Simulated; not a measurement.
# OAs2Cu4, r2SCANh: a self-consistent calculation at fixed positions

Program: an electronic-structure code (development build), plane waves with its own PAW datasets. The cell is a known structure type with other elements put in, at an estimated volume. It was generated, and needn't be a real material.

## Input

Lengths are in Å, energies in eV and positions fractional. Keys for the starting density, mixing and convergence are left out.

```yaml
crystal:
  lattice:
    - [0.0, 3.943267, 0.0]
    - [3.943267, 0.0, 0.0]
    - [1.971634, 1.971634, -6.662059]
  atoms:
    - { symbol: O, position: [0.5, 0.5, 0.0] }
    - { symbol: As, position: [0.1356, 0.1356, 0.7288] }
    - { symbol: As, position: [0.8644, 0.8644, 0.2712] }
    - { symbol: Cu, position: [0.3261, 0.3261, 0.3478] }
    - { symbol: Cu, position: [0.6739, 0.6739, 0.6522] }
    - { symbol: Cu, position: [0.5, 0.0, 0.0] }
    - { symbol: Cu, position: [0.0, 0.5, 0.0] }
kpoints:
  mp_grid: { grid: [3, 3, 2], shift: [0, 0, 0] }
magnetization:
  spin_polarized: false
scf:
  occupations: { method: cold, width: 0.0121 }
hamiltonian:
  pseudopotentials: { kind: paw }
  xc: r2scanh
basis:
  ecutwfc: 500
```

## Result

The hybrid ran on the mesh above. Its free energy and density were then corrected to a 5×5×3 mesh, by adding the change that an r2SCAN run showed between the two meshes.

- Free energy: -36814.5897 eV per cell, -5259.2271 eV per atom (its zero depends on the PAW datasets)
- Valence electrons: 112
- k-points at the start of the run: 8
- Spin: not polarised

Electrons near each atom are the smooth valence density's integral over a sphere (radii in Å: O 0.95, As 1.40, Cu 1.40). The spheres may overlap, only waves up to 11 Å⁻¹ are summed, and the values aren't ionic charges.

| Atom | Electrons |
|---|---|
| O 1 | 5.72 |
| As 2 | 14.02 |
| As 3 | 14.02 |
| Cu 4 | 18.21 |
| Cu 5 | 18.21 |
| Cu 6 | 18.80 |
| Cu 7 | 18.80 |

Long-wave Fourier components of the smooth valence density, as its integral over the cell times exp(-iG·r), in electrons:

| h k l | d, Å | Re | Im |
|---|---|---|---|
| 0 0 1 | 6.662 | 17.1 | 0.00 |
| 0 1 1 | 3.781 | -4.52 | 0.00 |
| 1 0 1 | 3.781 | -4.52 | 0.00 |
| 0 1 0 | 3.781 | -4.53 | 0.00 |
| 1 0 0 | 3.781 | -4.53 | 0.00 |
| 0 0 2 | 3.331 | 4.29 | 0.00 |
| 0 1 2 | 2.949 | 7.75 | 0.00 |
| 0 1 -1 | 2.949 | 7.77 | 0.00 |
| 1 0 2 | 2.949 | 7.75 | 0.00 |
| 1 0 -1 | 2.949 | 7.77 | 0.00 |
| 1 1 1 | 2.788 | 23.2 | 0.00 |
| 1 -1 0 | 2.788 | 23.3 | 0.00 |
| 1 1 0 | 2.572 | -41.0 | 0.00 |
| 1 1 2 | 2.572 | -41.0 | 0.00 |

This state isn't known to be the ground state.
